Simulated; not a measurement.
# Nb6Rh2, RPBE: a self-consistent calculation at fixed positions

Program: an electronic-structure code (development build), plane waves with its own PAW datasets. The cell matches entry 1538197 of the Crystallography Open Database, at 0.986 times its volume per atom.

## Input

Lengths are in Å, energies in eV and positions fractional. Keys for the starting density, mixing and convergence are left out.

```yaml
crystal:
  lattice:
    - [5.0906675, 0.0, 0.0]
    - [0.0, 5.0906675, 0.0]
    - [0.0, 0.0, 5.0906675]
  atoms:
    - { symbol: Nb, position: [0.25, 0.0, 0.5] }
    - { symbol: Nb, position: [0.5, 0.75, 0.0] }
    - { symbol: Nb, position: [0.75, 0.0, 0.5] }
    - { symbol: Nb, position: [0.5, 0.25, 0.0] }
    - { symbol: Nb, position: [0.0, 0.5, 0.75] }
    - { symbol: Nb, position: [0.0, 0.5, 0.25] }
    - { symbol: Rh, position: [0.0, 0.0, 0.0] }
    - { symbol: Rh, position: [0.5, 0.5, 0.5] }
kpoints:
  mp_grid: { grid: [4, 4, 4], shift: [0.0, 0.0, 0.0] }
magnetization:
  spin_polarized: false
scf:
  occupations: { method: cold, width: 0.0116 }
  lower_state_search: "off"
hamiltonian:
  pseudopotentials: { kind: paw }
  xc: rpbe
basis:
  ecutwfc: 420
```

## Result

- Free energy: -40177.9051 eV per cell, -5022.2381 eV per atom (its zero depends on the PAW datasets)
- Energy extrapolated to zero smearing: -40177.9050 eV per cell
- Valence electrons: 112
- k-points at the start of the run: 10
- Spin: not polarised

Electrons near each atom are the smooth valence density's integral over a sphere (radii in Å: Nb 1.40, Rh 1.40). The spheres may overlap, only waves up to 11 Å⁻¹ are summed, and the values aren't ionic charges.

| Atom | Electrons |
|---|---|
| Nb 1 | 11.58 |
| Nb 2 | 11.58 |
| Nb 3 | 11.58 |
| Nb 4 | 11.58 |
| Nb 5 | 11.58 |
| Nb 6 | 11.58 |
| Rh 7 | 16.46 |
| Rh 8 | 16.46 |

Long-wave Fourier components of the smooth valence density, as its integral over the cell times exp(-iG·r), in electrons:

| h k l | d, Å | Re | Im |
|---|---|---|---|
| 0 1 1 | 3.600 | 8.13 | 0.00 |
| 0 1 -1 | 3.600 | 8.13 | 0.00 |
| 1 0 1 | 3.600 | 8.13 | 0.00 |
| 1 0 -1 | 3.600 | 8.13 | 0.00 |
| 1 1 0 | 3.600 | 8.13 | 0.00 |
| 1 -1 0 | 3.600 | 8.13 | 0.00 |
| 0 0 2 | 2.545 | 29.5 | 0.00 |
| 0 2 0 | 2.545 | 29.5 | 0.00 |
| 2 0 0 | 2.545 | 29.5 | 0.00 |
| 0 1 2 | 2.277 | 18.6 | 0.00 |
| 0 1 -2 | 2.277 | 18.6 | 0.00 |
| 0 2 1 | 2.277 | -18.6 | 0.00 |
| 0 2 -1 | 2.277 | -18.6 | 0.00 |
| 1 0 2 | 2.277 | -18.6 | 0.00 |

This state isn't known to be the ground state.
